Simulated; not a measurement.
# Ir6Hf2O3LaV, PBE: a self-consistent calculation at fixed positions

Program: an electronic-structure code (development build), plane waves with its own PAW datasets. The cell is a stack of two films. It was generated, and needn't be a real material.

## Input

Lengths are in Å, energies in eV and positions fractional. Keys for the starting density, mixing and convergence are left out.

```yaml
crystal:
  lattice:
    - [3.891036, -0.001988, 0.000582]
    - [0.001988, -3.845237, -0.032546]
    - [0.001886, 0.105456, 12.324754]
  atoms:
    - { symbol: Ir, position: [0.279477, 0.316023, 0.080435] }
    - { symbol: Ir, position: [0.281551, 0.300737, 0.393994] }
    - { symbol: Ir, position: [0.809984, 0.81357, 0.079012] }
    - { symbol: Ir, position: [0.790906, 0.778908, 0.394534] }
    - { symbol: Ir, position: [0.297718, 0.832323, 0.230064] }
    - { symbol: Ir, position: [0.302824, 0.782067, 0.540448] }
    - { symbol: Hf, position: [0.828245, 0.305312, 0.234932] }
    - { symbol: Hf, position: [0.784559, 0.30302, 0.542166] }
    - { symbol: O, position: [0.777987, 0.162696, 0.880927] }
    - { symbol: O, position: [0.247185, 0.634217, 0.896063] }
    - { symbol: O, position: [0.730514, 0.629817, 0.734678] }
    - { symbol: La, position: [0.269109, 0.110437, 0.733425] }
    - { symbol: V, position: [0.741016, 0.633323, 0.892172] }
kpoints:
  mp_grid: { grid: [5, 5, 2], shift: [0.5, 0.5, 0.0] }
magnetization:
  spin_polarized: false
scf:
  occupations: { method: fermi_dirac }
  lower_state_search: "off"
hamiltonian:
  pseudopotentials: { kind: paw }
  xc: pbe
basis:
  ecutwfc: 420
```

## Result

- Free energy: -113924.4836 eV per cell, -8763.4218 eV per atom (its zero depends on the PAW datasets)
- Energy extrapolated to zero smearing: -113924.3443 eV per cell
- Valence electrons: 196
- k-points at the start of the run: 26
- Spin: not polarised

Electrons near each atom are the smooth valence density's integral over a sphere (radii in Å: Ir 1.40, Hf 1.40, O 0.95, La 1.40, V 1.40). The spheres may overlap, only waves up to 11 Å⁻¹ are summed, and the values aren't ionic charges.

| Atom | Electrons |
|---|---|
| Ir 1 | 16.06 |
| Ir 2 | 16.42 |
| Ir 3 | 16.21 |
| Ir 4 | 16.41 |
| Ir 5 | 16.33 |
| Ir 6 | 16.43 |
| Hf 7 | 24.60 |
| Hf 8 | 24.47 |
| O 9 | 5.70 |
| O 10 | 5.66 |
| O 11 | 5.63 |
| La 12 | 8.36 |
| V 13 | 13.36 |

Long-wave Fourier components of the smooth valence density, as its integral over the cell times exp(-iG·r), in electrons:

| h k l | d, Å | Re | Im |
|---|---|---|---|
| 0 0 1 | 12.323 | -15.7 | -35.2 |
| 0 0 2 | 6.162 | 9.59 | -3.91 |
| 0 0 3 | 4.108 | -28.2 | 13.7 |
| 1 0 0 | 3.891 | 8.30 | 22.1 |
| 0 1 0 | 3.845 | -12.9 | -8.15 |
| 1 0 1 | 3.711 | -0.36 | -8.77 |
| 1 0 -1 | 3.710 | 4.18 | 7.40 |
| 0 1 -1 | 3.688 | 9.49 | 13.7 |
| 0 1 1 | 3.653 | -10.7 | 8.69 |
| 1 0 2 | 3.290 | -7.40 | 0.01 |
| 1 0 -2 | 3.289 | 1.88 | 3.06 |
| 0 1 -2 | 3.287 | 5.69 | 9.90 |
| 0 1 2 | 3.237 | -15.2 | -1.71 |
| 0 0 4 | 3.081 | 4.84 | -11.9 |

This state isn't known to be the ground state.
